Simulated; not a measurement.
# Rb3F6Zn, r2SCAN: a self-consistent calculation at fixed positions

Program: an electronic-structure code (development build), plane waves with its own PAW datasets. The cell is a known structure type with other elements put in, at an estimated volume. It was generated, and needn't be a real material.

## Input

Lengths are in Å, energies in eV and positions fractional. Keys for the starting density, mixing and convergence are left out.

```yaml
crystal:
  lattice:
    - [0.0, 6.432554, 0.0]
    - [6.432554, 0.0, 0.0]
    - [3.216277, 3.216277, -4.644639]
  atoms:
    - { symbol: Rb, position: [0.5, 0.5, 0.0] }
    - { symbol: F, position: [0.21, 0.21, 0.58] }
    - { symbol: F, position: [0.79, 0.79, 0.42] }
    - { symbol: Rb, position: [0.75, 0.25, 0.5] }
    - { symbol: Rb, position: [0.25, 0.75, 0.5] }
    - { symbol: F, position: [0.0, 0.29, 0.0] }
    - { symbol: F, position: [0.29, 0.0, 0.0] }
    - { symbol: F, position: [0.0, 0.71, 0.0] }
    - { symbol: F, position: [0.71, 0.0, 0.0] }
    - { symbol: Zn, position: [0.0, 0.0, 0.0] }
kpoints:
  mp_grid: { grid: [4, 4, 4], shift: [0.0, 0.0, 0.0] }
magnetization:
  spin_polarized: false
scf:
  occupations: { method: fermi_dirac, width: 0.0871 }
  lower_state_search: "off"
hamiltonian:
  pseudopotentials: { kind: paw }
  xc: r2scan
basis:
  ecutwfc: 500
```

## Result

- Free energy: -18026.0199 eV per cell, -1802.6020 eV per atom (its zero depends on the PAW datasets)
- Energy extrapolated to zero smearing: -18025.9562 eV per cell
- Valence electrons: 81
- k-points at the start of the run: 13
- Spin: not polarised

Electrons near each atom are the smooth valence density's integral over a sphere (radii in Å: Rb 1.40, F 0.96, Zn 1.40). The spheres may overlap, only waves up to 11 Å⁻¹ are summed, and the values aren't ionic charges.

| Atom | Electrons |
|---|---|
| Rb 1 | 7.42 |
| F 2 | 6.72 |
| F 3 | 6.72 |
| Rb 4 | 7.49 |
| Rb 5 | 7.49 |
| F 6 | 6.72 |
| F 7 | 6.72 |
| F 8 | 6.72 |
| F 9 | 6.72 |
| Zn 10 | 12.62 |

Long-wave Fourier components of the smooth valence density, as its integral over the cell times exp(-iG·r), in electrons:

| h k l | d, Å | Re | Im |
|---|---|---|---|
| 0 1 0 | 5.288 | 16.8 | 0.00 |
| 0 1 1 | 5.288 | 16.8 | 0.00 |
| 1 0 0 | 5.288 | 16.8 | 0.00 |
| 1 0 1 | 5.288 | 16.8 | 0.00 |
| 0 0 1 | 4.645 | 18.0 | 0.00 |
| 1 1 1 | 4.548 | 10.1 | 0.00 |
| 1 -1 0 | 4.548 | 10.1 | 0.00 |
| 1 1 0 | 3.250 | 6.47 | 0.00 |
| 1 1 2 | 3.250 | 6.47 | 0.00 |
| 1 -1 1 | 3.250 | 6.47 | 0.00 |
| 1 -1 -1 | 3.250 | 6.47 | 0.00 |
| 0 2 1 | 3.216 | 35.2 | 0.00 |
| 2 0 1 | 3.216 | 35.2 | 0.00 |
| 0 1 2 | 2.790 | 4.81 | 0.00 |

This state isn't known to be the ground state.
